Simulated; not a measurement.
# F6KAgCs2, a composed functional: a self-consistent calculation at fixed positions

Program: an electronic-structure code (development build), plane waves with its own PAW datasets. The cell matches entry 1509285 of the Crystallography Open Database, at 0.990 times its volume per atom.

## Input

Lengths are in Å, energies in eV and positions fractional. Keys for the starting density, mixing and convergence are left out.

```yaml
crystal:
  lattice:
    - [0.0, 4.572154, 4.572154]
    - [4.572154, 0.0, 4.572154]
    - [4.572154, 4.572154, 0.0]
  atoms:
    - { symbol: F, position: [0.77, 0.23, 0.23] }
    - { symbol: F, position: [0.23, 0.77, 0.23] }
    - { symbol: F, position: [0.23, 0.77, 0.77] }
    - { symbol: F, position: [0.77, 0.23, 0.77] }
    - { symbol: F, position: [0.23, 0.23, 0.77] }
    - { symbol: F, position: [0.77, 0.77, 0.23] }
    - { symbol: K, position: [0.5, 0.5, 0.5] }
    - { symbol: Ag, position: [0.0, 0.0, 0.0] }
    - { symbol: Cs, position: [0.25, 0.25, 0.25] }
    - { symbol: Cs, position: [0.75, 0.75, 0.75] }
kpoints:
  mp_grid: { grid: [4, 4, 4], shift: [0.0, 0.0, 0.0] }
magnetization:
  spin_polarized: false
scf:
  occupations: { method: cold, width: 0.0567 }
  lower_state_search: "off"
hamiltonian:
  pseudopotentials: { kind: paw }
  xc: { exchange: { rpbe: 0.57, slater: 0.43 }, correlation: lda }
basis:
  ecutwfc: 420
```

## Result

- Free energy: -25240.4639 eV per cell, -2524.0464 eV per atom (its zero depends on the PAW datasets)
- Energy extrapolated to zero smearing: -25240.4600 eV per cell
- Valence electrons: 88
- k-points at the start of the run: 8
- Spin: not polarised

Electrons near each atom are the smooth valence density's integral over a sphere (radii in Å: F 0.96, K 1.40, Ag 1.40, Cs 1.40). The spheres may overlap, only waves up to 11 Å⁻¹ are summed, and the values aren't ionic charges.

| Atom | Electrons |
|---|---|
| F 1 | 6.66 |
| F 2 | 6.66 |
| F 3 | 6.66 |
| F 4 | 6.66 |
| F 5 | 6.66 |
| F 6 | 6.66 |
| K 7 | 7.96 |
| Ag 8 | 18.09 |
| Cs 9 | 6.70 |
| Cs 10 | 6.70 |

Long-wave Fourier components of the smooth valence density, as its integral over the cell times exp(-iG·r), in electrons:

| h k l | d, Å | Re | Im |
|---|---|---|---|
| 0 0 1 | 5.279 | 13.9 | 0.00 |
| 0 1 0 | 5.279 | 13.9 | 0.00 |
| 1 0 0 | 5.279 | 13.9 | 0.00 |
| 1 1 1 | 5.279 | 13.9 | 0.00 |
| 0 1 1 | 4.572 | 24.6 | 0.00 |
| 1 0 1 | 4.572 | 24.6 | 0.00 |
| 1 1 0 | 4.572 | 24.6 | 0.00 |
| 0 1 -1 | 3.233 | 14.7 | 0.00 |
| 1 0 -1 | 3.233 | 14.7 | 0.00 |
| 1 1 2 | 3.233 | 14.7 | 0.00 |
| 1 2 1 | 3.233 | 14.7 | 0.00 |
| 1 -1 0 | 3.233 | 14.7 | 0.00 |
| 2 1 1 | 3.233 | 14.7 | 0.00 |
| 1 1 -1 | 2.757 | 5.76 | 0.00 |

This state isn't known to be the ground state.
